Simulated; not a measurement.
# Mo2InO8Cs, PBE: a self-consistent calculation at fixed positions

Program: an electronic-structure code (development build), plane waves with its own PAW datasets. The cell is a known structure type with other elements put in, then strained and with its atoms displaced. It was generated, and needn't be a real material.

## Input

Lengths are in Å, energies in eV and positions fractional. Keys for the starting density, mixing and convergence are left out.

```yaml
crystal:
  lattice:
    - [5.685483, 0.054123, -0.004349]
    - [-2.795869, 4.958132, -0.108394]
    - [-0.0057, -0.167313, 7.512431]
  atoms:
    - { symbol: Mo, position: [0.354276, 0.676958, 0.24183] }
    - { symbol: Mo, position: [0.66995, 0.323606, 0.746434] }
    - { symbol: In, position: [0.028529, 0.003464, 0.995064] }
    - { symbol: O, position: [0.331297, 0.66108, 0.502753] }
    - { symbol: O, position: [0.649417, 0.309775, 0.500356] }
    - { symbol: Cs, position: [0.025876, 0.019554, 0.511543] }
    - { symbol: O, position: [0.12799, 0.288581, 0.178044] }
    - { symbol: O, position: [0.695131, 0.870738, 0.171001] }
    - { symbol: O, position: [0.182918, 0.856994, 0.175864] }
    - { symbol: O, position: [0.308325, 0.14703, 0.846308] }
    - { symbol: O, position: [0.850496, 0.71499, 0.822743] }
    - { symbol: O, position: [0.832906, 0.138745, 0.816595] }
kpoints:
  mp_grid: { grid: [4, 4, 3], shift: [0.5, 0.0, 0.5] }
magnetization:
  spin_polarized: false
scf:
  occupations: { method: fermi_dirac }
  lower_state_search: "off"
hamiltonian:
  pseudopotentials: { kind: paw }
  xc: pbe
basis:
  ecutwfc: 420
```

## Result

- Free energy: -25718.8286 eV per cell, -2143.2357 eV per atom (its zero depends on the PAW datasets)
- Energy extrapolated to zero smearing: -25718.8285 eV per cell
- Valence electrons: 98
- k-points at the start of the run: 24
- Spin: not polarised

Electrons near each atom are the smooth valence density's integral over a sphere (radii in Å: Mo 1.40, In 1.40, O 0.95, Cs 1.40). The spheres may overlap, only waves up to 11 Å⁻¹ are summed, and the values aren't ionic charges.

| Atom | Electrons |
|---|---|
| Mo 1 | 13.38 |
| Mo 2 | 13.24 |
| In 3 | 12.62 |
| O 4 | 5.48 |
| O 5 | 5.55 |
| Cs 6 | 6.76 |
| O 7 | 5.68 |
| O 8 | 5.71 |
| O 9 | 5.75 |
| O 10 | 5.77 |
| O 11 | 5.69 |
| O 12 | 5.72 |

Long-wave Fourier components of the smooth valence density, as its integral over the cell times exp(-iG·r), in electrons:

| h k l | d, Å | Re | Im |
|---|---|---|---|
| 0 0 1 | 7.507 | 8.94 | 0.77 |
| 0 1 0 | 4.981 | 13.1 | -1.62 |
| 1 0 0 | 4.978 | 6.43 | -2.04 |
| 1 -1 0 | 4.898 | 7.01 | 0.21 |
| 0 1 -1 | 4.238 | -8.04 | 0.82 |
| 1 0 -1 | 4.193 | 36.0 | -3.36 |
| 1 -1 1 | 4.142 | 36.3 | -0.36 |
| 1 0 1 | 4.106 | -10.3 | 0.12 |
| 0 1 1 | 4.068 | 36.0 | 1.33 |
| 1 -1 -1 | 4.063 | -9.95 | -1.77 |
| 0 0 2 | 3.753 | -11.9 | -1.38 |
| 0 1 -2 | 3.064 | 3.35 | -1.70 |
| 1 0 -2 | 3.031 | 13.5 | -4.33 |
| 1 -1 2 | 3.010 | 17.4 | -1.08 |

This state isn't known to be the ground state.
